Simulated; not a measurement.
# Ta2O7K2Sr, a composed functional: a self-consistent calculation at fixed positions

Program: an electronic-structure code (development build), plane waves with its own PAW datasets. The cell is disordered. It was generated, and needn't be a real material.

## Input

Lengths are in Å, energies in eV and positions fractional. Keys for the starting density, mixing and convergence are left out.

```yaml
crystal:
  lattice:
    - [5.967483, -0.36931, 0.276951]
    - [-0.62262, 5.459227, 0.984898]
    - [1.39377, 0.009979, 5.93332]
  atoms:
    - { symbol: Ta, position: [0.565, 0.996771, 0.90844] }
    - { symbol: Ta, position: [0.318571, 0.47254, 0.848254] }
    - { symbol: O, position: [0.868524, 0.628363, 0.358109] }
    - { symbol: O, position: [0.118022, 0.780566, 0.053433] }
    - { symbol: O, position: [0.894351, 0.288081, 0.609209] }
    - { symbol: O, position: [0.569986, 0.311889, 0.571368] }
    - { symbol: O, position: [0.264437, 0.166182, 0.185598] }
    - { symbol: O, position: [0.778653, 0.879681, 0.576868] }
    - { symbol: O, position: [0.803904, 0.253269, 0.372556] }
    - { symbol: K, position: [0.174374, 0.002044, 0.649354] }
    - { symbol: K, position: [0.284043, 0.570403, 0.343039] }
    - { symbol: Sr, position: [0.785494, 0.507257, 0.985032] }
kpoints:
  mp_grid: { grid: [3, 4, 3], shift: [0.0, 0.0, 0.0] }
magnetization:
  spin_polarized: false
scf:
  occupations: { method: gaussian, width: 0.2262 }
  lower_state_search: "off"
hamiltonian:
  pseudopotentials: { kind: paw }
  xc: { exchange: r2scan, correlation: pbe }
basis:
  ecutwfc: 500
```

## Result

- Free energy: -30481.3208 eV per cell, -2540.1101 eV per atom (its zero depends on the PAW datasets)
- Energy extrapolated to zero smearing: -30481.1982 eV per cell
- Valence electrons: 96
- k-points at the start of the run: 19
- Spin: not polarised

Electrons near each atom are the smooth valence density's integral over a sphere (radii in Å: Ta 1.40, O 0.95, K 1.40, Sr 1.40). The spheres may overlap, only waves up to 11 Å⁻¹ are summed, and the values aren't ionic charges.

| Atom | Electrons |
|---|---|
| Ta 1 | 10.76 |
| Ta 2 | 10.82 |
| O 3 | 5.30 |
| O 4 | 5.49 |
| O 5 | 5.48 |
| O 6 | 5.53 |
| O 7 | 5.48 |
| O 8 | 5.41 |
| O 9 | 5.36 |
| K 10 | 8.02 |
| K 11 | 8.01 |
| Sr 12 | 8.17 |

Long-wave Fourier components of the smooth valence density, as the integral over the cell of the density times exp(-iG·r), in electrons:

| h k l | d, Å | Re | Im |
|---|---|---|---|
| 0 0 1 | 5.742 | -0.13 | 7.91 |
| 1 0 0 | 5.625 | -0.56 | -0.36 |
| 0 1 0 | 5.393 | -5.97 | -5.65 |
| 1 0 1 | 4.818 | -10.4 | -16.8 |
| 0 1 1 | 4.401 | 2.69 | 15.1 |
| 1 -1 0 | 4.391 | -5.50 | -4.82 |
| 1 -1 1 | 3.617 | -8.97 | -0.47 |
| 0 1 -1 | 3.585 | -4.15 | 0.47 |
| 1 1 1 | 3.569 | -11.6 | 3.39 |
| 1 1 0 | 3.533 | 1.43 | 6.42 |
| 1 0 -1 | 3.518 | -5.47 | -1.94 |
| 1 -1 -1 | 3.372 | 1.89 | -4.81 |
| 1 0 2 | 2.946 | -2.02 | 4.96 |
| 2 0 1 | 2.898 | 8.80 | -0.89 |

This state isn't known to be the ground state.
